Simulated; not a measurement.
# TlCs2F6Bi, LDA: a self-consistent calculation at fixed positions

Program: an electronic-structure code (development build), plane waves with its own PAW datasets. The cell is strained, with displaced atoms. It was generated, and needn't be a real material.

## Input

Lengths are in Å, energies in eV and positions fractional. Keys for the starting density, mixing and convergence are left out.

```yaml
crystal:
  lattice:
    - [0.100094, 4.843877, 4.890137]
    - [5.044824, 0.092111, 4.89812]
    - [4.998207, 4.805243, 0.138728]
  atoms:
    - { symbol: Tl, position: [0.505599, 0.492125, 0.503009] }
    - { symbol: Cs, position: [0.265085, 0.218376, 0.273387] }
    - { symbol: Cs, position: [0.745296, 0.738558, 0.759569] }
    - { symbol: F, position: [0.789516, 0.255865, 0.186461] }
    - { symbol: F, position: [0.209164, 0.776291, 0.234702] }
    - { symbol: F, position: [0.227126, 0.77461, 0.771581] }
    - { symbol: F, position: [0.752651, 0.250317, 0.767055] }
    - { symbol: F, position: [0.231882, 0.235069, 0.753642] }
    - { symbol: F, position: [0.76321, 0.792388, 0.225354] }
    - { symbol: Bi, position: [0.999734, 0.024347, 0.978049] }
kpoints:
  mp_grid: { grid: [3, 3, 3], shift: [0.5, 0.5, 0.5] }
magnetization:
  spin_polarized: false
scf:
  occupations: { method: fermi_dirac }
  lower_state_search: "off"
hamiltonian:
  pseudopotentials: { kind: paw }
  xc: lda
basis:
  ecutwfc: 420
```

## Result

- Free energy: -39011.7303 eV per cell, -3901.1730 eV per atom (its zero depends on the PAW datasets)
- Energy extrapolated to zero smearing: -39011.7303 eV per cell
- Valence electrons: 88
- k-points at the start of the run: 14
- Spin: not polarised

Electrons near each atom are the smooth valence density's integral over a sphere (radii in Å: Tl 1.40, Cs 1.40, F 0.96, Bi 1.40). The spheres may overlap, only waves up to 11 Å⁻¹ are summed, and the values aren't ionic charges.

| Atom | Electrons |
|---|---|
| Tl 1 | 11.16 |
| Cs 2 | 6.66 |
| Cs 3 | 6.65 |
| F 4 | 6.66 |
| F 5 | 6.65 |
| F 6 | 6.64 |
| F 7 | 6.67 |
| F 8 | 6.68 |
| F 9 | 6.65 |
| Bi 10 | 12.79 |

Long-wave Fourier components of the smooth valence density, as its integral over the cell times exp(-iG·r), in electrons:

| h k l | d, Å | Re | Im |
|---|---|---|---|
| 1 1 1 | 5.735 | 8.24 | -0.06 |
| 0 1 0 | 5.589 | 6.23 | -2.48 |
| 1 0 0 | 5.583 | 6.27 | 0.50 |
| 0 0 1 | 5.520 | 6.70 | 2.34 |
| 0 1 1 | 4.970 | 23.4 | -2.09 |
| 1 1 0 | 4.822 | 22.9 | -3.21 |
| 1 0 1 | 4.777 | 23.1 | 3.17 |
| 1 2 1 | 3.513 | 13.9 | 1.64 |
| 1 1 2 | 3.462 | 13.9 | -0.66 |
| 2 1 1 | 3.440 | 13.6 | -3.28 |
| 1 -1 0 | 3.426 | 13.0 | -2.19 |
| 1 0 -1 | 3.410 | 13.9 | 3.18 |
| 0 1 -1 | 3.349 | 11.7 | -0.24 |
| 1 2 2 | 3.019 | 0.90 | -0.70 |

This state isn't known to be the ground state.
